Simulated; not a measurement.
# NiO4, r2SCAN: a self-consistent calculation at fixed positions

Program: an electronic-structure code (development build), plane waves with its own PAW datasets. The system is an isolated atom, molecule or cluster in a periodic box.

## Input

Lengths are in Å, energies in eV and positions fractional. Keys for the starting density, mixing and convergence are left out.

```yaml
crystal:
  lattice:
    - [10.365351, 0.0, 0.0]
    - [0.0, 9.921788, 0.0]
    - [0.0, 0.0, 10.160991]
  atoms:
    - { symbol: Ni, position: [0.509658172, 0.536173302, 0.46617634], spin: 2 }
    - { symbol: O, position: [0.517469121, 0.602912309, 0.621516161] }
    - { symbol: O, position: [0.628978241, 0.612391348, 0.378483839] }
    - { symbol: O, position: [0.371021759, 0.555605107, 0.404885793] }
    - { symbol: O, position: [0.545069922, 0.387608652, 0.483771071] }
kpoints:
  mp_grid: { grid: [1, 1, 1], shift: [0.0, 0.0, 0.0] }
magnetization:
  spin_polarized: true
scf:
  occupations: { method: fermi_dirac, width: 0.0819 }
hamiltonian:
  pseudopotentials: { kind: paw }
  xc: r2scan
basis:
  ecutwfc: 500
```

## Result

- Free energy: -8104.7696 eV per cell, -1620.9539 eV per atom (its zero depends on the PAW datasets)
- Energy extrapolated to zero smearing: -8104.7686 eV per cell
- Valence electrons: 42
- k-points at the start of the run: 1
- Spin: collinear
- Total spin moment of the cell: about 0.0 μB

Electrons near each atom are the smooth valence density's integral over a sphere (radii in Å: Ni 1.38, O 0.95). The spheres may overlap, only waves up to 11 Å⁻¹ are summed, and the values aren't ionic charges. The spin moments are the program's own, from other spheres that don't overlap.

| Atom | Electrons | Spin moment, μB |
|---|---|---|
| Ni 1 | 20.89 | -0.04 |
| O 2 | 5.37 | 0.82 |
| O 3 | 5.38 | -0.79 |
| O 4 | 5.55 | 0.59 |
| O 5 | 5.62 | -0.57 |

Long-wave Fourier components of the smooth valence density, as its integral over the cell times exp(-iG·r), in electrons:

| h k l | d, Å | Re | Im |
|---|---|---|---|
| 1 0 0 | 10.365 | -36.8 | 3.32 |
| 0 0 1 | 10.161 | -36.0 | -7.54 |
| 0 1 0 | 9.922 | -35.8 | 9.42 |
| 1 0 1 | 7.256 | 32.4 | 2.49 |
| 1 0 -1 | 7.256 | 31.4 | -7.65 |
| 1 1 0 | 7.167 | 30.7 | -9.45 |
| 1 -1 0 | 7.167 | 32.3 | 5.55 |
| 0 1 1 | 7.099 | 32.7 | 0.00 |
| 0 1 -1 | 7.099 | 29.3 | -13.5 |
| 1 1 1 | 5.857 | -28.0 | 2.93 |
| 1 1 -1 | 5.857 | -26.9 | 10.9 |
| 1 -1 1 | 5.857 | -27.2 | -9.27 |
| 1 -1 -1 | 5.857 | -28.4 | 1.61 |
| 2 0 0 | 5.183 | 24.9 | -5.94 |

A later search on this cell and these settings reached a state 1.1 meV per atom lower, so the state above isn't the ground state.
